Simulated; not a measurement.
# Bi2O2Cl2, a composed functional: a self-consistent calculation at fixed positions

Program: an electronic-structure code (development build), plane waves with its own PAW datasets. The cell is a known structure type with other elements put in, at an estimated volume. It was generated, and needn't be a real material.

## Input

Lengths are in Å, energies in eV and positions fractional. Keys for the starting density, mixing and convergence are left out.

```yaml
crystal:
  lattice:
    - [3.801113, 0.0, 0.0]
    - [0.0, 3.801113, 0.0]
    - [0.0, 0.0, 7.864037]
  atoms:
    - { symbol: Bi, position: [0.0, 0.5, 0.153] }
    - { symbol: Bi, position: [0.5, 0.0, 0.847] }
    - { symbol: O, position: [0.0, 0.0, 0.0] }
    - { symbol: O, position: [0.5, 0.5, 0.0] }
    - { symbol: Cl, position: [0.0, 0.5, 0.65] }
    - { symbol: Cl, position: [0.5, 0.0, 0.35] }
kpoints:
  mp_grid: { grid: [3, 3, 2], shift: [0, 0, 0] }
magnetization:
  spin_polarized: false
scf:
  occupations: { method: methfessel_paxton, width: 0.2413 }
hamiltonian:
  pseudopotentials: { kind: paw }
  xc:
    exchange: hjs_pbesol
    correlation: pbesol
    exx: { coeff: 0.257, omega: 0.207 }
basis:
  ecutwfc: 420
```

## Result

The hybrid ran on the mesh above. Its free energy and density were then corrected to a 5×5×3 mesh, by adding the change that a PBEsol run showed between the two meshes.

- Free energy: -27834.9893 eV per cell, -4639.1649 eV per atom (its zero depends on the PAW datasets)
- Valence electrons: 56
- k-points at the start of the run: 6
- Spin: not polarised

Electrons near each atom are the smooth valence density's integral over a sphere (radii in Å: Bi 1.40, O 0.95, Cl 1.28). The spheres may overlap, only waves up to 11 Å⁻¹ are summed, and the values aren't ionic charges.

| Atom | Electrons |
|---|---|
| Bi 1 | 12.66 |
| Bi 2 | 12.66 |
| O 3 | 5.76 |
| O 4 | 5.76 |
| Cl 5 | 6.19 |
| Cl 6 | 6.19 |

Long-wave Fourier components of the smooth valence density, as its integral over the cell times exp(-iG·r), in electrons:

| h k l | d, Å | Re | Im |
|---|---|---|---|
| 0 0 1 | 7.864 | 19.2 | 0.00 |
| 0 0 2 | 3.932 | 0.44 | 0.00 |
| 0 1 1 | 3.422 | 0.00 | 7.75 |
| 0 1 -1 | 3.422 | 0.00 | -7.75 |
| 1 0 1 | 3.422 | 0.00 | -7.75 |
| 1 0 -1 | 3.422 | 0.00 | 7.75 |
| 0 1 2 | 2.733 | 0.00 | 19.0 |
| 0 1 -2 | 2.733 | 0.00 | -19.0 |
| 1 0 2 | 2.733 | 0.00 | -19.0 |
| 1 0 -2 | 2.733 | 0.00 | 19.0 |
| 1 1 0 | 2.688 | -11.4 | 0.00 |
| 1 -1 0 | 2.688 | -11.4 | 0.00 |
| 0 0 3 | 2.621 | 0.44 | 0.00 |
| 1 1 1 | 2.543 | 3.67 | 0.00 |

This state isn't known to be the ground state.
